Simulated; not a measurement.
# ScRh, PBE: a self-consistent calculation at fixed positions

Program: an electronic-structure code (development build), plane waves with its own PAW datasets. The cell is a known structure type with other elements put in, then strained and with its atoms displaced. It was generated, and needn't be a real material.

## Input

Lengths are in Å, energies in eV and positions fractional. Keys for the starting density, mixing and convergence are left out.

```yaml
crystal:
  lattice:
    - [3.297155, 0.005916, 0.000708]
    - [0.005916, 3.251558, -0.011218]
    - [0.000708, -0.011218, 3.249824]
  atoms:
    - { symbol: Sc, position: [0.46114, 0.480462, 0.539973] }
    - { symbol: Rh, position: [0.010407, 0.971129, 0.025234] }
kpoints:
  mp_grid: { grid: [6, 6, 6], shift: [0.5, 0.0, 0.5] }
magnetization:
  spin_polarized: false
scf:
  occupations: { method: fermi_dirac }
  lower_state_search: "off"
hamiltonian:
  pseudopotentials: { kind: paw }
  xc: pbe
basis:
  ecutwfc: 420
```

## Result

- Free energy: -8540.6774 eV per cell, -4270.3387 eV per atom (its zero depends on the PAW datasets)
- Energy extrapolated to zero smearing: -8540.6663 eV per cell
- Valence electrons: 28
- k-points at the start of the run: 108
- Spin: not polarised

Electrons near each atom are the smooth valence density's integral over a sphere (radii in Å: Sc 1.40, Rh 1.40). The spheres may overlap, only waves up to 11 Å⁻¹ are summed, and the values aren't ionic charges.

| Atom | Electrons |
|---|---|
| Sc 1 | 9.68 |
| Rh 2 | 16.24 |

Long-wave Fourier components of the smooth valence density, as the integral over the cell of the density times exp(-iG·r), in electrons:

| h k l | d, Å | Re | Im |
|---|---|---|---|
| 1 0 0 | 3.297 | 4.92 | -2.43 |
| 0 1 0 | 3.252 | 4.56 | 1.24 |
| 0 0 1 | 3.250 | 4.77 | -0.12 |
| 1 1 0 | 2.319 | 12.7 | 2.69 |
| 1 0 1 | 2.315 | 12.8 | -1.85 |
| 1 0 -1 | 2.314 | 12.4 | 3.06 |
| 1 -1 0 | 2.311 | 12.7 | -1.41 |
| 0 1 -1 | 2.307 | 12.2 | 4.48 |
| 0 1 1 | 2.291 | 12.8 | -0.43 |
| 1 1 -1 | 1.892 | 2.74 | -0.54 |
| 1 -1 1 | 1.888 | 1.81 | -1.88 |
| 1 1 1 | 1.884 | 2.27 | -0.68 |
| 1 -1 -1 | 1.879 | 2.47 | -1.87 |
| 2 0 0 | 1.649 | 7.22 | 0.76 |

This state isn't known to be the ground state.
